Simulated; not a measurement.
# La4Pb2Zn10, PBE: a self-consistent calculation at fixed positions

Program: an electronic-structure code (development build), plane waves with its own PAW datasets. The cell is a slab in vacuum. It was generated, and needn't be a real material.

## Input

Lengths are in Å, energies in eV and positions fractional. Keys for the starting density, mixing and convergence are left out.

```yaml
crystal:
  lattice:
    - [10.096123, 0.0, 0.0]
    - [1.139175, -8.515269, 0.0]
    - [0.0, 0.0, 16.176149]
  atoms:
    - { symbol: La, position: [0.760553, 0.425291, 0.035426] }
    - { symbol: La, position: [0.275525, 0.607798, 0.006522] }
    - { symbol: La, position: [0.021392, 0.01211, 0.019382] }
    - { symbol: La, position: [0.613543, 0.074292, 0.135338] }
    - { symbol: Pb, position: [0.869534, 0.210889, 0.192606] }
    - { symbol: Pb, position: [0.34864, 0.943021, 0.077446] }
    - { symbol: Zn, position: [0.958669, 0.685373, 0.122476] }
    - { symbol: Zn, position: [0.498836, 0.395563, 0.133299] }
    - { symbol: Zn, position: [0.267672, 0.497397, 0.186188] }
    - { symbol: Zn, position: [0.727731, 0.693967, 0.168361] }
    - { symbol: Zn, position: [0.077274, 0.352789, 0.114885] }
    - { symbol: Zn, position: [0.529993, 0.730472, 0.076166] }
    - { symbol: Zn, position: [0.138991, 0.783939, 0.205307] }
    - { symbol: Zn, position: [0.680377, 0.418731, 0.221194] }
    - { symbol: Zn, position: [0.918462, 0.887415, 0.226885] }
    - { symbol: Zn, position: [0.284388, 0.237819, 0.073517] }
kpoints:
  mp_grid: { grid: [2, 2, 1], shift: [0.5, 0.0, 0.0] }
magnetization:
  spin_polarized: false
scf:
  occupations: { method: gaussian, width: 0.0468 }
  lower_state_search: "off"
hamiltonian:
  pseudopotentials: { kind: paw }
  xc: pbe
basis:
  ecutwfc: 420
```

## Result

- Free energy: -81995.9877 eV per cell, -5124.7492 eV per atom (its zero depends on the PAW datasets)
- Energy extrapolated to zero smearing: -81995.9745 eV per cell
- Valence electrons: 192
- k-points at the start of the run: 2
- Spin: not polarised

Electrons near each atom are the smooth valence density's integral over a sphere (radii in Å: La 1.40, Pb 1.40, Zn 1.40). The spheres may overlap, only waves up to 11 Å⁻¹ are summed, and the values aren't ionic charges.

| Atom | Electrons |
|---|---|
| La 1 | 8.19 |
| La 2 | 8.17 |
| La 3 | 8.13 |
| La 4 | 8.20 |
| Pb 5 | 12.20 |
| Pb 6 | 12.29 |
| Zn 7 | 11.23 |
| Zn 8 | 11.35 |
| Zn 9 | 11.09 |
| Zn 10 | 11.23 |
| Zn 11 | 11.20 |
| Zn 12 | 11.36 |
| Zn 13 | 11.14 |
| Zn 14 | 11.30 |
| Zn 15 | 11.21 |
| Zn 16 | 11.29 |

Long-wave Fourier components of the smooth valence density, as its integral over the cell times exp(-iG·r), in electrons:

| h k l | d, Å | Re | Im |
|---|---|---|---|
| 0 0 1 | 16.176 | 119 | -123 |
| 1 0 0 | 10.007 | 8.37 | -0.25 |
| 0 1 0 | 8.515 | -17.8 | 6.54 |
| 1 0 1 | 8.510 | 8.33 | -21.8 |
| 1 0 -1 | 8.510 | -14.2 | -2.05 |
| 0 0 2 | 8.088 | -7.56 | -119 |
| 0 1 1 | 7.535 | -5.35 | 15.7 |
| 0 1 -1 | 7.535 | -14.5 | -11.7 |
| 1 1 0 | 6.956 | 16.6 | 2.35 |
| 1 1 1 | 6.391 | 11.1 | -21.1 |
| 1 1 -1 | 6.391 | -11.2 | 3.98 |
| 1 0 2 | 6.290 | -17.4 | -22.6 |
| 1 0 -2 | 6.290 | -14.8 | -29.0 |
| 1 -1 0 | 6.098 | 9.96 | -7.53 |

This state isn't known to be the ground state.
